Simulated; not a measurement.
# CrF6K2Na, a composed functional: a self-consistent calculation at fixed positions

Program: an electronic-structure code (development build), plane waves with its own PAW datasets. The cell is a slab in vacuum. It was generated, and needn't be a real material.

## Input

Lengths are in Å, energies in eV and positions fractional. Keys for the starting density, mixing and convergence are left out.

```yaml
crystal:
  lattice:
    - [5.901417, 0.0, 0.0]
    - [-3.088424, 9.926414, 0.0]
    - [0.0, 0.0, 12.803827]
  atoms:
    - { symbol: Cr, position: [0.976776, 0.046194, 0.028255] }
    - { symbol: F, position: [0.519584, 0.626545, 0.174526] }
    - { symbol: F, position: [0.011995, 0.129028, 0.170351] }
    - { symbol: F, position: [0.120292, 0.927677, 0.065162] }
    - { symbol: F, position: [0.647593, 0.413066, 0.079994] }
    - { symbol: F, position: [0.974638, 0.609004, 0.178633] }
    - { symbol: F, position: [0.679374, 0.93085, 0.069036] }
    - { symbol: K, position: [0.162239, 0.400854, 0.079151] }
    - { symbol: K, position: [0.529334, 0.13236, 0.185461] }
    - { symbol: Na, position: [0.309915, 0.763396, 0.1194] }
kpoints:
  mp_grid: { grid: [3, 2, 1], shift: [0.5, 0.5, 0.0] }
magnetization:
  spin_polarized: false
scf:
  occupations: { method: gaussian, width: 0.0657 }
  lower_state_search: "off"
hamiltonian:
  pseudopotentials: { kind: paw }
  xc: { exchange: r2scan, correlation: pbe }
basis:
  ecutwfc: 500
```

## Result

- Free energy: -12813.1139 eV per cell, -1281.3114 eV per atom (its zero depends on the PAW datasets)
- Energy extrapolated to zero smearing: -12813.0898 eV per cell
- Valence electrons: 83
- k-points at the start of the run: 3
- Spin: not polarised

Electrons near each atom are the smooth valence density's integral over a sphere (radii in Å: Cr 1.40, F 0.96, K 1.40, Na 1.40). The spheres may overlap, only waves up to 11 Å⁻¹ are summed, and the values aren't ionic charges.

| Atom | Electrons |
|---|---|
| Cr 1 | 13.73 |
| F 2 | 6.59 |
| F 3 | 6.71 |
| F 4 | 6.77 |
| F 5 | 6.63 |
| F 6 | 6.57 |
| F 7 | 6.73 |
| K 8 | 7.79 |
| K 9 | 7.78 |
| Na 10 | 8.25 |

Long-wave Fourier components of the smooth valence density, as its integral over the cell times exp(-iG·r), in electrons:

| h k l | d, Å | Re | Im |
|---|---|---|---|
| 0 0 1 | 12.804 | 58.9 | -48.3 |
| 0 1 0 | 9.926 | 12.7 | 0.82 |
| 0 1 1 | 7.845 | 15.0 | -1.36 |
| 0 1 -1 | 7.845 | 10.4 | 1.53 |
| 0 0 2 | 6.402 | 11.7 | -57.0 |
| 1 -1 0 | 5.678 | 6.98 | 7.42 |
| 1 0 0 | 5.635 | 10.1 | -1.86 |
| 0 1 2 | 5.380 | 16.3 | -5.66 |
| 0 1 -2 | 5.380 | 8.90 | 1.08 |
| 1 -1 1 | 5.190 | 10.8 | 8.91 |
| 1 -1 -1 | 5.190 | 6.60 | 5.47 |
| 1 0 1 | 5.158 | 9.30 | -1.89 |
| 1 0 -1 | 5.158 | 12.6 | -1.34 |
| 0 2 0 | 4.963 | 15.8 | -8.94 |

This state isn't known to be the ground state.
